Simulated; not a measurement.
# BaS2Cu2, PBEsol: a self-consistent calculation at fixed positions

Program: an electronic-structure code (development build), plane waves with its own PAW datasets. The cell is a known structure type with other elements put in, then strained and with its atoms displaced. It was generated, and needn't be a real material.

## Input

Lengths are in Å, energies in eV and positions fractional. Keys for the starting density, mixing and convergence are left out.

```yaml
crystal:
  lattice:
    - [0.003273, 3.977605, -0.00157]
    - [3.981084, 0.003273, -8.0e-06]
    - [1.992191, 1.993001, -6.520193]
  atoms:
    - { symbol: Ba, position: [0.99452, 0.004429, 0.998186] }
    - { symbol: S, position: [0.316344, 0.30884, 0.280342] }
    - { symbol: S, position: [0.612704, 0.639372, 0.721415] }
    - { symbol: Cu, position: [0.786578, 0.301524, 0.464468], spin: 1, spin_axis: [-0.38118, 0.0922, -0.91989] }
    - { symbol: Cu, position: [0.240569, 0.708192, 0.497056], spin: 1, spin_axis: [-0.75598, 0.08717, 0.64876] }
kpoints:
  mp_grid: { grid: [5, 5, 3], shift: [0.5, 0.5, 0.0] }
magnetization:
  noncollinear: true
  spin_orbit: false
scf:
  occupations: { method: fermi_dirac }
hamiltonian:
  pseudopotentials: { kind: paw }
  xc: pbesol
basis:
  ecutwfc: 420
```

## Result

- Free energy: -20814.4740 eV per cell, -4162.8948 eV per atom (its zero depends on the PAW datasets)
- Energy extrapolated to zero smearing: -20814.4737 eV per cell
- Valence electrons: 60
- k-points at the start of the run: 38
- Spin: spinor wavefunctions, with every site's spin moment under 0.01 μB

Electrons near each atom are the smooth valence density's integral over a sphere (radii in Å: Ba 1.40, S 1.32, Cu 1.40). The spheres may overlap, only waves up to 11 Å⁻¹ are summed, and the values aren't ionic charges.

| Atom | Electrons |
|---|---|
| Ba 1 | 7.35 |
| S 2 | 5.47 |
| S 3 | 5.31 |
| Cu 4 | 18.65 |
| Cu 5 | 18.54 |

Long-wave Fourier components of the smooth valence density, as its integral over the cell times exp(-iG·r), in electrons:

| h k l | d, Å | Re | Im |
|---|---|---|---|
| 0 0 1 | 6.519 | -29.5 | -4.16 |
| 0 1 1 | 3.808 | 5.45 | -0.44 |
| 0 1 0 | 3.808 | -8.04 | -0.45 |
| 1 0 1 | 3.805 | -1.36 | -0.93 |
| 1 0 0 | 3.804 | 5.18 | -1.21 |
| 0 0 2 | 3.260 | 26.9 | 7.25 |
| 0 1 2 | 2.936 | 4.62 | 0.03 |
| 0 1 -1 | 2.936 | 18.9 | -1.05 |
| 1 0 2 | 2.935 | 5.66 | 0.77 |
| 1 0 -1 | 2.933 | 0.67 | 2.56 |
| 1 1 1 | 2.816 | -19.4 | 1.67 |
| 1 -1 0 | 2.812 | -20.3 | 2.02 |
| 1 1 2 | 2.586 | 28.7 | 3.44 |
| 1 1 0 | 2.585 | 25.4 | -3.37 |

This state isn't known to be the ground state.
